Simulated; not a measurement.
# SeB2Pd3F2S2Er2, PBE: a self-consistent calculation at fixed positions

Program: an electronic-structure code (development build), plane waves with its own PAW datasets. The cell is a stack of two films. It was generated, and needn't be a real material.

## Input

Lengths are in Å, energies in eV and positions fractional. Keys for the starting density, mixing and convergence are left out.

```yaml
crystal:
  lattice:
    - [3.416856, 0.003293, 0.002944]
    - [0.00452, 4.671499, -0.002815]
    - [0.010279, -0.007159, 11.877458]
  atoms:
    - { symbol: Se, position: [0.33252, 0.314733, 0.074573] }
    - { symbol: B, position: [0.360758, 0.370541, 0.355658] }
    - { symbol: B, position: [0.341747, 0.815102, 0.22042] }
    - { symbol: Pd, position: [0.848574, 0.842453, 0.069864] }
    - { symbol: Pd, position: [0.854015, 0.616656, 0.290655] }
    - { symbol: Pd, position: [0.84284, 0.083961, 0.271066] }
    - { symbol: F, position: [0.245058, 0.504419, 0.899602] }
    - { symbol: F, position: [0.707867, 0.996568, 0.916489] }
    - { symbol: S, position: [0.732372, 0.513179, 0.731758] }
    - { symbol: S, position: [0.231575, 0.03429, 0.561292] }
    - { symbol: Er, position: [0.758285, 0.536122, 0.512051] }
    - { symbol: Er, position: [0.253908, 0.005153, 0.792147] }
kpoints:
  mp_grid: { grid: [5, 4, 2], shift: [0.0, 0.0, 0.5] }
magnetization:
  spin_polarized: false
scf:
  occupations: { method: fermi_dirac }
  lower_state_search: "off"
hamiltonian:
  pseudopotentials: { kind: paw }
  xc: pbe
basis:
  ecutwfc: 420
```

## Result

- Free energy: -54293.9683 eV per cell, -4524.4974 eV per atom (its zero depends on the PAW datasets)
- Energy extrapolated to zero smearing: -54293.3693 eV per cell
- Valence electrons: 146
- k-points at the start of the run: 20
- Spin: not polarised

Electrons near each atom are the smooth valence density's integral over a sphere (radii in Å: Se 1.40, B 1.15, Pd 1.40, F 0.96, S 1.32, Er 1.40). The spheres may overlap, only waves up to 11 Å⁻¹ are summed, and the values aren't ionic charges.

| Atom | Electrons |
|---|---|
| Se 1 | 14.69 |
| B 2 | 2.61 |
| B 3 | 2.81 |
| Pd 4 | 17.26 |
| Pd 5 | 18.11 |
| Pd 6 | 17.83 |
| F 7 | 6.63 |
| F 8 | 6.78 |
| S 9 | 5.29 |
| S 10 | 5.27 |
| Er 11 | 20.09 |
| Er 12 | 19.96 |

Long-wave Fourier components of the smooth valence density, as its integral over the cell times exp(-iG·r), in electrons:

| h k l | d, Å | Re | Im |
|---|---|---|---|
| 0 0 1 | 11.877 | 11.6 | -16.2 |
| 0 0 2 | 5.939 | -7.05 | 3.99 |
| 0 1 0 | 4.671 | 4.26 | 6.19 |
| 0 1 -1 | 4.349 | 20.6 | -12.7 |
| 0 1 1 | 4.346 | 25.8 | 6.62 |
| 0 0 3 | 3.959 | -9.45 | 1.46 |
| 0 1 -2 | 3.674 | -22.5 | -2.02 |
| 0 1 2 | 3.670 | -24.8 | 4.78 |
| 1 0 0 | 3.417 | 13.6 | 18.4 |
| 1 0 1 | 3.285 | 26.7 | -33.9 |
| 1 0 -1 | 3.282 | -33.1 | -5.51 |
| 0 1 -3 | 3.022 | 3.41 | 6.18 |
| 0 1 3 | 3.018 | -1.70 | -6.46 |
| 0 0 4 | 2.969 | 26.1 | -47.2 |

This state isn't known to be the ground state.
